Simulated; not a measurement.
# Ge6Mn6Sc, r2SCAN: a self-consistent calculation at fixed positions

Program: an electronic-structure code (development build), plane waves with its own PAW datasets. The cell is strained, with displaced atoms. It was generated, and needn't be a real material.

## Input

Lengths are in Å, energies in eV and positions fractional. Keys for the starting density, mixing and convergence are left out.

```yaml
crystal:
  lattice:
    - [5.228856, 0.036931, 0.00734]
    - [-2.582445, 4.512899, -0.035487]
    - [0.011485, -0.05749, 8.06466]
  atoms:
    - { symbol: Ge, position: [0.999878, 0.996913, 0.171923] }
    - { symbol: Ge, position: [0.015154, 0.989842, 0.849101] }
    - { symbol: Mn, position: [0.509021, 0.987333, 0.25206] }
    - { symbol: Mn, position: [0.517736, 0.518008, 0.246633] }
    - { symbol: Mn, position: [0.992782, 0.483168, 0.255909] }
    - { symbol: Mn, position: [0.038914, 0.507378, 0.743552] }
    - { symbol: Mn, position: [0.471833, 0.506653, 0.732457] }
    - { symbol: Mn, position: [0.499897, 0.951729, 0.743534] }
    - { symbol: Sc, position: [0.928515, 0.93085, 0.520282] }
    - { symbol: Ge, position: [0.353062, 0.690821, 0.992333] }
    - { symbol: Ge, position: [0.648489, 0.345381, 0.998126] }
    - { symbol: Ge, position: [0.335493, 0.671761, 0.500083] }
    - { symbol: Ge, position: [0.666633, 0.337082, 0.489233] }
kpoints:
  mp_grid: { grid: [4, 4, 3], shift: [0.5, 0.5, 0.5] }
magnetization:
  spin_polarized: false
scf:
  occupations: { method: methfessel_paxton, width: 0.047 }
  lower_state_search: "off"
hamiltonian:
  pseudopotentials: { kind: paw }
  xc: r2scan
basis:
  ecutwfc: 500
```

## Result

- Free energy: -51379.0485 eV per cell, -3952.2345 eV per atom (its zero depends on the PAW datasets)
- Energy extrapolated to zero smearing: -51379.0482 eV per cell
- Valence electrons: 185
- k-points at the start of the run: 24
- Spin: not polarised

Electrons near each atom are the smooth valence density's integral over a sphere (radii in Å: Ge 1.40, Mn 1.40, Sc 1.40). The spheres may overlap, only waves up to 11 Å⁻¹ are summed, and the values aren't ionic charges.

| Atom | Electrons |
|---|---|
| Ge 1 | 13.01 |
| Ge 2 | 13.00 |
| Mn 3 | 14.82 |
| Mn 4 | 14.85 |
| Mn 5 | 14.75 |
| Mn 6 | 14.89 |
| Mn 7 | 15.03 |
| Mn 8 | 14.99 |
| Sc 9 | 9.57 |
| Ge 10 | 13.20 |
| Ge 11 | 13.02 |
| Ge 12 | 13.50 |
| Ge 13 | 13.29 |

Long-wave Fourier components of the smooth valence density, as its integral over the cell times exp(-iG·r), in electrons:

| h k l | d, Å | Re | Im |
|---|---|---|---|
| 0 0 1 | 8.064 | 0.83 | 0.16 |
| 1 0 0 | 4.557 | -20.4 | 0.09 |
| 0 1 0 | 4.531 | -17.3 | 12.1 |
| 1 -1 0 | 4.501 | -14.6 | 8.28 |
| 0 0 2 | 4.032 | -30.1 | -1.80 |
| 1 0 -1 | 3.975 | -5.53 | -3.50 |
| 0 1 -1 | 3.974 | 12.4 | -1.76 |
| 1 0 1 | 3.959 | 12.6 | -3.73 |
| 1 -1 1 | 3.946 | 0.11 | -2.21 |
| 0 1 1 | 3.926 | 1.39 | -2.41 |
| 1 -1 -1 | 3.914 | 12.0 | -3.06 |
| 0 1 -2 | 3.033 | -1.72 | -2.18 |
| 1 0 -2 | 3.026 | -3.96 | 3.67 |
| 1 -1 2 | 3.018 | 3.12 | -13.8 |

This state isn't known to be the ground state.
